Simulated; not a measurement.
# LaO2Rb, PBE: a self-consistent calculation at fixed positions

Program: an electronic-structure code (development build), plane waves with its own PAW datasets. The cell is a known structure type with other elements put in, then strained and with its atoms displaced. It was generated, and needn't be a real material.

## Input

Lengths are in Å, energies in eV and positions fractional. Keys for the starting density, mixing and convergence are left out.

```yaml
crystal:
  lattice:
    - [3.642538, -0.068108, 0.050007]
    - [-1.880252, 3.128717, -0.015539]
    - [0.132784, -2.042681, 6.730778]
  atoms:
    - { symbol: La, position: [0.501538, 0.00014, 0.517299] }
    - { symbol: O, position: [0.207458, 0.49127, 0.675204] }
    - { symbol: O, position: [0.737257, 0.558477, 0.337096] }
    - { symbol: Rb, position: [0.008542, 0.07538, 0.995936] }
kpoints:
  mp_grid: { grid: [6, 6, 3], shift: [0.5, 0.0, 0.5] }
magnetization:
  spin_polarized: false
scf:
  occupations: { method: fermi_dirac, width: 0.0294 }
  lower_state_search: "off"
hamiltonian:
  pseudopotentials: { kind: paw }
  xc: pbe
basis:
  ecutwfc: 420
```

## Result

- Free energy: -10657.1253 eV per cell, -2664.2813 eV per atom (its zero depends on the PAW datasets)
- Energy extrapolated to zero smearing: -10657.1253 eV per cell
- Valence electrons: 32
- k-points at the start of the run: 54
- Spin: not polarised

Electrons near each atom are the smooth valence density's integral over a sphere (radii in Å: La 1.40, O 0.95, Rb 1.40). The spheres may overlap, only waves up to 11 Å⁻¹ are summed, and the values aren't ionic charges.

| Atom | Electrons |
|---|---|
| La 1 | 8.52 |
| O 2 | 5.72 |
| O 3 | 5.65 |
| Rb 4 | 7.49 |

Long-wave Fourier components of the smooth valence density, as the integral over the cell of the density times exp(-iG·r), in electrons:

| h k l | d, Å | Re | Im |
|---|---|---|---|
| 0 0 1 | 6.735 | -7.00 | 1.31 |
| 0 0 2 | 3.368 | 4.28 | -0.42 |
| 1 -1 0 | 3.141 | 0.68 | 2.20 |
| 1 0 0 | 3.063 | 0.92 | -0.04 |
| 1 -1 1 | 3.060 | -0.20 | -1.13 |
| 0 1 -1 | 3.054 | 2.29 | -2.82 |
| 0 1 0 | 2.963 | -1.12 | -0.49 |
| 1 0 -1 | 2.929 | -0.13 | -1.68 |
| 1 -1 -1 | 2.672 | 13.0 | 4.20 |
| 1 0 1 | 2.666 | 13.7 | 0.45 |
| 0 1 -2 | 2.630 | 11.9 | -1.51 |
| 1 -1 2 | 2.530 | 6.01 | 3.67 |
| 0 1 1 | 2.464 | 5.00 | -2.01 |
| 1 0 -2 | 2.421 | 6.21 | 0.65 |

This state isn't known to be the ground state.
